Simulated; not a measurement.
# Ni3VB4Co4Sm2, PBE: a self-consistent calculation at fixed positions

Program: an electronic-structure code (development build), plane waves with its own PAW datasets. The cell is a stack of two films. It was generated, and needn't be a real material.

## Input

Lengths are in Å, energies in eV and positions fractional. Keys for the starting density, mixing and convergence are left out.

```yaml
crystal:
  lattice:
    - [3.655407, 0.006308, -0.087744]
    - [-0.006308, -3.610592, 0.028147]
    - [-0.347304, -0.111409, 14.675482]
  atoms:
    - { symbol: Ni, position: [0.278825, 0.962039, 0.188258] }
    - { symbol: Ni, position: [0.825186, 0.524785, 0.201596] }
    - { symbol: Ni, position: [0.248987, 0.418651, 0.061686] }
    - { symbol: V, position: [0.783546, 0.956247, 0.067491] }
    - { symbol: B, position: [0.247778, 0.492396, 0.492461] }
    - { symbol: B, position: [0.798992, 0.025304, 0.86549] }
    - { symbol: B, position: [0.296714, 0.55706, 0.310045] }
    - { symbol: B, position: [0.821654, 0.997112, 0.659624] }
    - { symbol: Co, position: [0.253298, 0.024886, 0.601528] }
    - { symbol: Co, position: [0.779643, 0.51066, 0.938763] }
    - { symbol: Co, position: [0.76868, 0.523765, 0.581956] }
    - { symbol: Co, position: [0.295028, 0.014046, 0.941213] }
    - { symbol: Sm, position: [0.735366, 0.036839, 0.417393] }
    - { symbol: Sm, position: [0.363704, 0.464008, 0.750056] }
kpoints:
  mp_grid: { grid: [5, 5, 2], shift: [0.0, 0.5, 0.5] }
magnetization:
  spin_polarized: false
scf:
  occupations: { method: fermi_dirac }
  lower_state_search: "off"
hamiltonian:
  pseudopotentials: { kind: paw }
  xc: pbe
basis:
  ecutwfc: 420
```

## Result

- Free energy: -58040.1672 eV per cell, -4145.7262 eV per atom (its zero depends on the PAW datasets)
- Energy extrapolated to zero smearing: -58039.2971 eV per cell
- Valence electrons: 179
- k-points at the start of the run: 25
- Spin: not polarised

Electrons near each atom are the smooth valence density's integral over a sphere (radii in Å: Ni 1.38, V 1.40, B 1.15, Co 1.39, Sm 1.40). The spheres may overlap, only waves up to 11 Å⁻¹ are summed, and the values aren't ionic charges.

| Atom | Electrons |
|---|---|
| Ni 1 | 17.67 |
| Ni 2 | 17.57 |
| Ni 3 | 17.86 |
| V 4 | 12.34 |
| B 5 | 2.55 |
| B 6 | 2.70 |
| B 7 | 2.32 |
| B 8 | 3.00 |
| Co 9 | 17.15 |
| Co 10 | 16.97 |
| Co 11 | 16.98 |
| Co 12 | 16.95 |
| Sm 13 | 13.72 |
| Sm 14 | 13.73 |

Long-wave Fourier components of the smooth valence density, as its integral over the cell times exp(-iG·r), in electrons:

| h k l | d, Å | Re | Im |
|---|---|---|---|
| 0 0 1 | 14.662 | 26.1 | -5.15 |
| 0 0 2 | 7.331 | 22.6 | -35.3 |
| 0 0 3 | 4.887 | -0.45 | 25.3 |
| 0 0 4 | 3.665 | -7.44 | 20.7 |
| 1 0 0 | 3.652 | -0.66 | -4.40 |
| 0 1 0 | 3.610 | -3.97 | -3.65 |
| 1 0 -1 | 3.584 | -5.55 | -4.39 |
| 0 1 1 | 3.518 | -1.73 | -8.35 |
| 1 0 1 | 3.505 | 8.22 | -22.7 |
| 0 1 -1 | 3.493 | -13.5 | 6.28 |
| 1 0 -2 | 3.333 | 18.5 | 15.3 |
| 0 1 2 | 3.259 | 10.3 | -1.01 |
| 0 1 -2 | 3.219 | 5.80 | -12.5 |
| 1 0 2 | 3.209 | -11.6 | 2.02 |

This state isn't known to be the ground state.
